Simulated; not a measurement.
# B2Ru3, PBEsol: a self-consistent calculation at fixed positions

Program: an electronic-structure code (development build), plane waves with its own PAW datasets. The cell is a crystal's, with a point defect. It was generated, and needn't be a real material.

## Input

Lengths are in Å, energies in eV and positions fractional. Keys for the starting density, mixing and convergence are left out.

```yaml
crystal:
  lattice:
    - [5.461252, 0.045618, 0.007434]
    - [-2.69112, 4.883766, -0.028964]
    - [0.004107, -0.016105, 3.101879]
  atoms:
    - { symbol: B, position: [0.329154, 0.670837, 0.012048] }
    - { symbol: B, position: [0.688161, 0.335982, 0.995075] }
    - { symbol: Ru, position: [0.511807, 0.984035, 0.469674], spin: 2, spin_axis: [0.4479, -0.00091, 0.89408] }
    - { symbol: Ru, position: [0.515738, 0.522263, 0.500293], spin: 2, spin_axis: [0.44649, 0.00839, -0.89475] }
    - { symbol: Ru, position: [0.989079, 0.491306, 0.479284], spin: 2, spin_axis: [0.4479, -0.00091, 0.89408] }
kpoints:
  mp_grid: { grid: [4, 4, 6], shift: [0.5, 0.5, 0.5] }
magnetization:
  noncollinear: true
  spin_orbit: false
scf:
  occupations: { method: fermi_dirac }
hamiltonian:
  pseudopotentials: { kind: paw }
  xc: pbesol
basis:
  ecutwfc: 420
```

## Result

- Free energy: -17750.9449 eV per cell, -3550.1890 eV per atom (its zero depends on the PAW datasets)
- Energy extrapolated to zero smearing: -17750.8415 eV per cell
- Valence electrons: 54
- k-points at the start of the run: 48
- Spin: spinor wavefunctions
- Total spin moment of the cell: about (2.1, 0.0, 1.2) μB

Electrons near each atom are the smooth valence density's integral over a sphere (radii in Å: B 1.15, Ru 1.40). The spheres may overlap, only waves up to 11 Å⁻¹ are summed, and the values aren't ionic charges. The spin moments are the program's own, under a smooth weight round each atom that overlaps its neighbours', so an atom can show some of a neighbour's spin and they needn't add up to the total.

| Atom | Electrons | Spin moment (x, y, z), μB |
|---|---|---|
| B 1 | 3.02 | 0.05, 0.00, 0.03 |
| B 2 | 2.96 | 0.04, 0.00, 0.02 |
| Ru 3 | 15.16 | 0.61, 0.00, 0.34 |
| Ru 4 | 15.17 | 0.62, 0.00, 0.34 |
| Ru 5 | 15.28 | 0.52, 0.00, 0.29 |

Long-wave Fourier components of the smooth valence density, as its integral over the cell times exp(-iG·r), in electrons:

| h k l | d, Å | Re | Im |
|---|---|---|---|
| 0 1 0 | 4.906 | -15.1 | 2.47 |
| 1 0 0 | 4.805 | -14.6 | 3.20 |
| 1 -1 0 | 4.739 | -15.0 | 2.66 |
| 0 0 1 | 3.102 | -26.4 | -3.24 |
| 1 1 0 | 2.826 | -6.82 | -3.79 |
| 1 -2 0 | 2.786 | -6.08 | 0.44 |
| 2 -1 0 | 2.730 | -6.69 | -2.67 |
| 0 1 -1 | 2.634 | 7.23 | -1.08 |
| 0 1 1 | 2.610 | 7.59 | -2.01 |
| 1 0 -1 | 2.609 | 7.27 | -2.51 |
| 1 -1 1 | 2.604 | 7.18 | 1.08 |
| 1 0 1 | 2.603 | 7.43 | -1.46 |
| 1 -1 -1 | 2.586 | 6.42 | -4.30 |
| 0 2 0 | 2.453 | 21.8 | 0.35 |

This state isn't known to be the ground state.
